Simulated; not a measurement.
# As4KBrO6, PBE: a self-consistent calculation at fixed positions

Program: an electronic-structure code (development build), plane waves with its own PAW datasets. The cell is a known structure type with other elements put in, then strained and with its atoms displaced. It was generated, and needn't be a real material.

## Input

Lengths are in Å, energies in eV and positions fractional. Keys for the starting density, mixing and convergence are left out.

```yaml
crystal:
  lattice:
    - [5.181439, 0.003847, 0.018901]
    - [-2.587388, 4.691103, -0.018906]
    - [0.032004, -0.018486, 8.89899]
  atoms:
    - { symbol: As, position: [0.322827, 0.66527, 0.296007] }
    - { symbol: As, position: [0.671929, 0.32036, 0.304115] }
    - { symbol: As, position: [0.329799, 0.672222, 0.704502] }
    - { symbol: As, position: [0.653868, 0.341404, 0.682643] }
    - { symbol: K, position: [0.996113, 0.999436, 0.009241] }
    - { symbol: Br, position: [0.981455, 0.009407, 0.4971] }
    - { symbol: O, position: [0.496797, 0.495861, 0.184052] }
    - { symbol: O, position: [0.980293, 0.477332, 0.19232] }
    - { symbol: O, position: [0.481486, 0.983137, 0.182659] }
    - { symbol: O, position: [0.495456, 0.503114, 0.817741] }
    - { symbol: O, position: [0.522906, 0.995853, 0.8006] }
    - { symbol: O, position: [0.007194, 0.502289, 0.809347] }
kpoints:
  mp_grid: { grid: [4, 4, 2], shift: [0.0, 0.5, 0.5] }
magnetization:
  spin_polarized: false
scf:
  occupations: { method: fermi_dirac }
  lower_state_search: "off"
hamiltonian:
  pseudopotentials: { kind: paw }
  xc: pbe
basis:
  ecutwfc: 420
```

## Result

- Free energy: -27150.1459 eV per cell, -2262.5122 eV per atom (its zero depends on the PAW datasets)
- Energy extrapolated to zero smearing: -27150.1459 eV per cell
- Valence electrons: 112
- k-points at the start of the run: 16
- Spin: not polarised

Electrons near each atom are the smooth valence density's integral over a sphere (radii in Å: As 1.40, K 1.40, Br 1.40, O 0.95). The spheres may overlap, only waves up to 11 Å⁻¹ are summed, and the values aren't ionic charges.

| Atom | Electrons |
|---|---|
| As 1 | 14.95 |
| As 2 | 14.85 |
| As 3 | 15.39 |
| As 4 | 14.28 |
| K 5 | 7.78 |
| Br 6 | 6.03 |
| O 7 | 5.69 |
| O 8 | 5.84 |
| O 9 | 5.72 |
| O 10 | 5.70 |
| O 11 | 5.74 |
| O 12 | 5.74 |

Long-wave Fourier components of the smooth valence density, as its integral over the cell times exp(-iG·r), in electrons:

| h k l | d, Å | Re | Im |
|---|---|---|---|
| 0 0 1 | 8.899 | -3.45 | -0.82 |
| 0 1 0 | 4.693 | -22.8 | -0.22 |
| 1 0 0 | 4.539 | -22.9 | 0.14 |
| 1 -1 0 | 4.533 | -24.2 | 1.73 |
| 0 0 2 | 4.449 | -48.3 | -2.59 |
| 0 1 -1 | 4.158 | 7.18 | 2.90 |
| 0 1 1 | 4.144 | 3.40 | 1.09 |
| 1 -1 1 | 4.053 | 6.35 | 3.55 |
| 1 0 1 | 4.051 | 5.71 | -3.54 |
| 1 0 -1 | 4.036 | 5.01 | 0.10 |
| 1 -1 -1 | 4.026 | 6.85 | -0.12 |
| 0 1 -2 | 3.236 | 31.1 | -2.09 |
| 0 1 2 | 3.222 | 29.4 | -2.44 |
| 1 -1 2 | 3.189 | 29.8 | -2.72 |

This state isn't known to be the ground state.
